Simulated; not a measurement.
# Sc2H4, PBE: a self-consistent calculation at fixed positions

Program: an electronic-structure code (development build), plane waves with its own PAW datasets. The cell is strained, with displaced atoms. It was generated, and needn't be a real material.

## Input

Lengths are in Å, energies in eV and positions fractional. Keys for the starting density, mixing and convergence are left out.

```yaml
crystal:
  lattice:
    - [-2.333067, -0.026375, 2.457107]
    - [2.220046, 0.007466, 2.344086]
    - [0.033842, 5.021496, -0.018909]
  atoms:
    - { symbol: Sc, position: [0.011051, 0.994145, 0.983637] }
    - { symbol: Sc, position: [0.498524, 0.490123, 0.492939] }
    - { symbol: H, position: [0.982866, 0.488684, 0.257466] }
    - { symbol: H, position: [0.462182, 0.0451, 0.723937] }
    - { symbol: H, position: [0.969786, 0.516106, 0.756369] }
    - { symbol: H, position: [0.520873, 0.005826, 0.246588] }
kpoints:
  mp_grid: { grid: [5, 6, 4], shift: [0.5, 0.5, 0.5] }
magnetization:
  spin_polarized: false
scf:
  occupations: { method: fermi_dirac }
  lower_state_search: "off"
hamiltonian:
  pseudopotentials: { kind: paw }
  xc: pbe
basis:
  ecutwfc: 420
```

## Result

- Free energy: -4338.8192 eV per cell, -723.1365 eV per atom (its zero depends on the PAW datasets)
- Energy extrapolated to zero smearing: -4338.7888 eV per cell
- Valence electrons: 26
- k-points at the start of the run: 60
- Spin: not polarised

Electrons near each atom are the smooth valence density's integral over a sphere (radii in Å: Sc 1.40, H 0.66). The spheres may overlap, only waves up to 11 Å⁻¹ are summed, and the values aren't ionic charges.

| Atom | Electrons |
|---|---|
| Sc 1 | 9.64 |
| Sc 2 | 9.71 |
| H 3 | 0.70 |
| H 4 | 0.72 |
| H 5 | 0.72 |
| H 6 | 0.70 |

Long-wave Fourier components of the smooth valence density, as its integral over the cell times exp(-iG·r), in electrons:

| h k l | d, Å | Re | Im |
|---|---|---|---|
| 0 0 1 | 5.021 | -0.18 | 0.50 |
| 1 0 0 | 3.383 | -0.02 | -0.40 |
| 0 1 0 | 3.224 | -0.02 | -0.40 |
| 1 0 -1 | 2.826 | 11.8 | -1.22 |
| 1 0 1 | 2.786 | 12.1 | 0.56 |
| 0 1 1 | 2.719 | 11.4 | 1.41 |
| 0 1 -1 | 2.707 | 11.3 | -0.21 |
| 0 0 2 | 2.510 | 8.09 | 1.47 |
| 1 1 0 | 2.398 | 7.81 | 0.16 |
| 1 -1 0 | 2.274 | 7.45 | -1.21 |
| 1 1 -1 | 2.170 | 0.03 | -0.72 |
| 1 1 1 | 2.158 | 0.12 | -0.22 |
| 1 -1 -1 | 2.083 | -0.45 | -0.53 |
| 1 -1 1 | 2.061 | 0.50 | 0.14 |

This state isn't known to be the ground state.
